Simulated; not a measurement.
# C4O8, r2SCAN: a self-consistent calculation at fixed positions

Program: an electronic-structure code (development build), plane waves with its own PAW datasets. The cell matches entry 1010060 of the Crystallography Open Database, at 1.000 times its volume per atom.

## Input

Lengths are in Å, energies in eV and positions fractional. Keys for the starting density, mixing and convergence are left out.

```yaml
crystal:
  lattice:
    - [5.63, 0.0, 0.0]
    - [0.0, 5.63, 0.0]
    - [0.0, 0.0, 5.63]
  atoms:
    - { symbol: C, position: [0.0, 0.0, 0.0] }
    - { symbol: C, position: [0.5, 0.0, 0.5] }
    - { symbol: C, position: [0.5, 0.5, 0.0] }
    - { symbol: C, position: [0.0, 0.5, 0.5] }
    - { symbol: O, position: [0.108, 0.108, 0.108] }
    - { symbol: O, position: [0.392, 0.892, 0.608] }
    - { symbol: O, position: [0.608, 0.392, 0.892] }
    - { symbol: O, position: [0.892, 0.608, 0.392] }
    - { symbol: O, position: [0.892, 0.892, 0.892] }
    - { symbol: O, position: [0.608, 0.108, 0.392] }
    - { symbol: O, position: [0.392, 0.608, 0.108] }
    - { symbol: O, position: [0.108, 0.392, 0.608] }
kpoints:
  mp_grid: { grid: [3, 3, 3], shift: [0.5, 0.5, 0.5] }
magnetization:
  spin_polarized: false
scf:
  occupations: { method: fermi_dirac }
  lower_state_search: "off"
hamiltonian:
  pseudopotentials: { kind: paw }
  xc: r2scan
basis:
  ecutwfc: 500
```

## Result

- Free energy: -5544.4796 eV per cell, -462.0400 eV per atom (its zero depends on the PAW datasets)
- Energy extrapolated to zero smearing: -5544.4796 eV per cell
- Valence electrons: 64
- k-points at the start of the run: 4
- Spin: not polarised

Electrons near each atom are the smooth valence density's integral over a sphere (radii in Å: C 1.06, O 0.95). The spheres may overlap, only waves up to 11 Å⁻¹ are summed, and the values aren't ionic charges.

| Atom | Electrons |
|---|---|
| C 1 | 7.28 |
| C 2 | 7.28 |
| C 3 | 7.28 |
| C 4 | 7.28 |
| O 5 | 6.29 |
| O 6 | 6.29 |
| O 7 | 6.29 |
| O 8 | 6.29 |
| O 9 | 6.29 |
| O 10 | 6.29 |
| O 11 | 6.29 |
| O 12 | 6.29 |

Long-wave Fourier components of the smooth valence density, as its integral over the cell times exp(-iG·r), in electrons:

| h k l | d, Å | Re | Im |
|---|---|---|---|
| 1 1 1 | 3.251 | 26.4 | 0.00 |
| 1 1 -1 | 3.251 | 26.4 | 0.00 |
| 1 -1 1 | 3.251 | 26.4 | 0.00 |
| 1 -1 -1 | 3.251 | 26.4 | 0.00 |
| 0 0 2 | 2.815 | 14.9 | 0.00 |
| 0 2 0 | 2.815 | 14.9 | 0.00 |
| 2 0 0 | 2.815 | 14.9 | 0.00 |
| 0 2 1 | 2.518 | -19.4 | 0.00 |
| 0 2 -1 | 2.518 | 19.4 | 0.00 |
| 1 0 2 | 2.518 | -19.4 | 0.00 |
| 1 0 -2 | 2.518 | 19.4 | 0.00 |
| 2 1 0 | 2.518 | -19.4 | 0.00 |
| 2 -1 0 | 2.518 | 19.4 | 0.00 |
| 1 1 2 | 2.298 | -13.9 | 0.00 |

This state isn't known to be the ground state.
